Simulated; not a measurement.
# Zn2As2Ba2, r2SCAN: a self-consistent calculation at fixed positions

Program: an electronic-structure code (development build), plane waves with its own PAW datasets. The cell is a known structure type with other elements put in, then strained and with its atoms displaced. It was generated, and needn't be a real material.

## Input

Lengths are in Å, energies in eV and positions fractional. Keys for the starting density, mixing and convergence are left out.

```yaml
crystal:
  lattice:
    - [4.711897, 0.017138, 0.050556]
    - [-2.341106, 4.047385, -0.014399]
    - [0.102376, 0.025437, 9.72997]
  atoms:
    - { symbol: Zn, position: [0.292804, 0.657592, 0.768574] }
    - { symbol: Zn, position: [0.575828, 0.324717, 0.254259] }
    - { symbol: As, position: [0.295881, 0.665324, 0.240185] }
    - { symbol: As, position: [0.665956, 0.313122, 0.748239] }
    - { symbol: Ba, position: [0.028427, 0.982752, 0.996665] }
    - { symbol: Ba, position: [0.021108, 0.029819, 0.509038] }
kpoints:
  mp_grid: { grid: [5, 5, 2], shift: [0.5, 0.5, 0.0] }
magnetization:
  spin_polarized: false
scf:
  occupations: { method: fermi_dirac }
  lower_state_search: "off"
hamiltonian:
  pseudopotentials: { kind: paw }
  xc: r2scan
basis:
  ecutwfc: 500
```

## Result

- Free energy: -28313.5253 eV per cell, -4718.9209 eV per atom (its zero depends on the PAW datasets)
- Energy extrapolated to zero smearing: -28313.4379 eV per cell
- Valence electrons: 74
- k-points at the start of the run: 26
- Spin: not polarised

Electrons near each atom are the smooth valence density's integral over a sphere (radii in Å: Zn 1.40, As 1.40, Ba 1.40). The spheres may overlap, only waves up to 11 Å⁻¹ are summed, and the values aren't ionic charges.

| Atom | Electrons |
|---|---|
| Zn 1 | 11.12 |
| Zn 2 | 11.10 |
| As 3 | 13.97 |
| As 4 | 13.99 |
| Ba 5 | 7.35 |
| Ba 6 | 7.33 |

Long-wave Fourier components of the smooth valence density, as its integral over the cell times exp(-iG·r), in electrons:

| h k l | d, Å | Re | Im |
|---|---|---|---|
| 0 0 1 | 9.728 | 1.79 | 0.65 |
| 0 0 2 | 4.864 | -33.2 | 0.68 |
| 1 0 0 | 4.087 | -10.2 | -7.69 |
| 1 -1 0 | 4.061 | -11.6 | -4.40 |
| 0 1 0 | 4.056 | -10.0 | -1.67 |
| 1 0 1 | 3.796 | -7.89 | 1.47 |
| 1 -1 1 | 3.769 | -0.08 | -4.71 |
| 0 1 1 | 3.750 | 3.66 | 4.21 |
| 1 0 -1 | 3.740 | 7.38 | -5.92 |
| 0 1 -1 | 3.737 | -5.11 | 2.44 |
| 1 -1 -1 | 3.727 | -2.51 | 4.95 |
| 0 0 3 | 3.243 | -3.82 | 1.23 |
| 1 0 2 | 3.162 | 26.2 | 3.16 |
| 1 -1 2 | 3.142 | 25.8 | 1.64 |

This state isn't known to be the ground state.
